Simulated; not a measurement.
# Pd3YbB, a composed functional: a self-consistent calculation at fixed positions

Program: an electronic-structure code (development build), plane waves with its own PAW datasets. The cell is strained, with displaced atoms. It was generated, and needn't be a real material.

## Input

Lengths are in Å, energies in eV and positions fractional. Keys for the starting density, mixing and convergence are left out.

```yaml
crystal:
  lattice:
    - [4.120287, 0.02145, 0.049212]
    - [0.02145, 3.921617, 0.009208]
    - [0.049212, 0.009208, 4.038319]
  atoms:
    - { symbol: Pd, position: [0.995109, 0.502906, 0.50589] }
    - { symbol: Pd, position: [0.487441, 0.007207, 0.495586] }
    - { symbol: Pd, position: [0.50502, 0.495284, 0.994675] }
    - { symbol: Yb, position: [0.995271, 0.991174, 0.00799] }
    - { symbol: B, position: [0.500559, 0.492438, 0.492192] }
kpoints:
  mp_grid: { grid: [3, 3, 3], shift: [0, 0, 0] }
magnetization:
  spin_polarized: false
scf:
  occupations: { method: fermi_dirac }
hamiltonian:
  pseudopotentials: { kind: paw }
  xc: { exchange: pbesol, correlation: pbesol, exx: { coeff: 0.152 } }
basis:
  ecutwfc: 420
```

## Result

The hybrid ran on the mesh above. Its free energy and density were then corrected to a 5×5×5 mesh, by adding the change that a PBEsol run showed between the two meshes.

- Free energy: -34607.1855 eV per cell, -6921.4371 eV per atom (its zero depends on the PAW datasets)
- Valence electrons: 81
- k-points at the start of the run: 14
- Spin: not polarised

Electrons near each atom are the smooth valence density's integral over a sphere (radii in Å: Pd 1.40, Yb 1.40, B 1.15). The spheres may overlap, only waves up to 11 Å⁻¹ are summed, and the values aren't ionic charges.

| Atom | Electrons |
|---|---|
| Pd 1 | 17.83 |
| Pd 2 | 17.96 |
| Pd 3 | 17.87 |
| Yb 4 | 22.43 |
| B 5 | 3.81 |

Long-wave Fourier components of the smooth valence density, as its integral over the cell times exp(-iG·r), in electrons:

| h k l | d, Å | Re | Im |
|---|---|---|---|
| 1 0 0 | 4.119 | 3.21 | 0.35 |
| 0 0 1 | 4.037 | 3.17 | -0.46 |
| 0 1 0 | 3.921 | 3.17 | 0.17 |
| 1 0 1 | 2.919 | 6.07 | 0.99 |
| 1 1 0 | 2.855 | 6.04 | 0.89 |
| 1 0 -1 | 2.849 | 6.06 | 1.75 |
| 1 -1 0 | 2.825 | 6.13 | -3.09 |
| 0 1 1 | 2.819 | 6.08 | -0.90 |
| 0 1 -1 | 2.807 | 6.01 | 2.74 |
| 1 1 1 | 2.353 | 40.6 | 1.02 |
| 1 -1 1 | 2.329 | 40.0 | 0.20 |
| 1 1 -1 | 2.310 | 39.7 | 2.02 |
| 1 -1 -1 | 2.300 | 39.5 | 1.22 |
| 2 0 0 | 2.060 | 35.8 | 1.92 |

This state isn't known to be the ground state.
